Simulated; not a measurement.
# Mn4Ir4, r2SCAN: a self-consistent calculation at fixed positions

Program: an electronic-structure code (development build), plane waves with its own PAW datasets. The cell is strained, with displaced atoms. It was generated, and needn't be a real material.

## Input

Lengths are in Å, energies in eV and positions fractional. Keys for the starting density, mixing and convergence are left out.

```yaml
crystal:
  lattice:
    - [3.944019, 0.072483, -0.009398]
    - [0.072483, 4.025805, 0.013862]
    - [-0.017762, 0.0262, 7.273185]
  atoms:
    - { symbol: Mn, position: [0.987803, 0.452507, 0.264518] }
    - { symbol: Mn, position: [0.001042, 0.496674, 0.737217] }
    - { symbol: Mn, position: [0.481971, 0.993484, 0.256666] }
    - { symbol: Mn, position: [0.496384, 0.97755, 0.757172] }
    - { symbol: Ir, position: [0.033626, 0.921808, 0.014625] }
    - { symbol: Ir, position: [0.015356, 0.993861, 0.489825] }
    - { symbol: Ir, position: [0.43734, 0.517899, 0.987772] }
    - { symbol: Ir, position: [0.479157, 0.584649, 0.480971] }
kpoints:
  mp_grid: { grid: [5, 5, 3], shift: [0.0, 0.5, 0.5] }
magnetization:
  spin_polarized: false
scf:
  occupations: { method: fermi_dirac }
  lower_state_search: "off"
hamiltonian:
  pseudopotentials: { kind: paw }
  xc: r2scan
basis:
  ecutwfc: 500
```

## Result

- Free energy: -63405.3351 eV per cell, -7925.6669 eV per atom (its zero depends on the PAW datasets)
- Energy extrapolated to zero smearing: -63405.1191 eV per cell
- Valence electrons: 128
- k-points at the start of the run: 38
- Spin: not polarised

Electrons near each atom are the smooth valence density's integral over a sphere (radii in Å: Mn 1.40, Ir 1.40). The spheres may overlap, only waves up to 11 Å⁻¹ are summed, and the values aren't ionic charges.

| Atom | Electrons |
|---|---|
| Mn 1 | 14.75 |
| Mn 2 | 14.56 |
| Mn 3 | 14.91 |
| Mn 4 | 14.59 |
| Ir 5 | 16.22 |
| Ir 6 | 16.17 |
| Ir 7 | 16.22 |
| Ir 8 | 16.22 |

Long-wave Fourier components of the smooth valence density, as its integral over the cell times exp(-iG·r), in electrons:

| h k l | d, Å | Re | Im |
|---|---|---|---|
| 0 0 1 | 7.273 | -2.32 | -3.03 |
| 0 1 0 | 4.024 | 0.73 | 12.5 |
| 1 0 0 | 3.942 | 0.77 | -10.9 |
| 0 0 2 | 3.636 | 0.09 | 6.20 |
| 0 1 1 | 3.532 | -4.13 | -1.14 |
| 0 1 -1 | 3.510 | 2.17 | 2.79 |
| 1 0 -1 | 3.473 | -1.26 | -2.94 |
| 1 0 1 | 3.458 | -1.69 | -5.36 |
| 1 1 0 | 2.869 | -2.99 | -6.11 |
| 1 -1 0 | 2.766 | -7.87 | 5.85 |
| 0 1 2 | 2.708 | -0.34 | 9.20 |
| 0 1 -2 | 2.688 | -0.03 | 13.0 |
| 1 0 -2 | 2.680 | 0.32 | -1.24 |
| 1 1 1 | 2.670 | -2.11 | 6.79 |

This state isn't known to be the ground state.
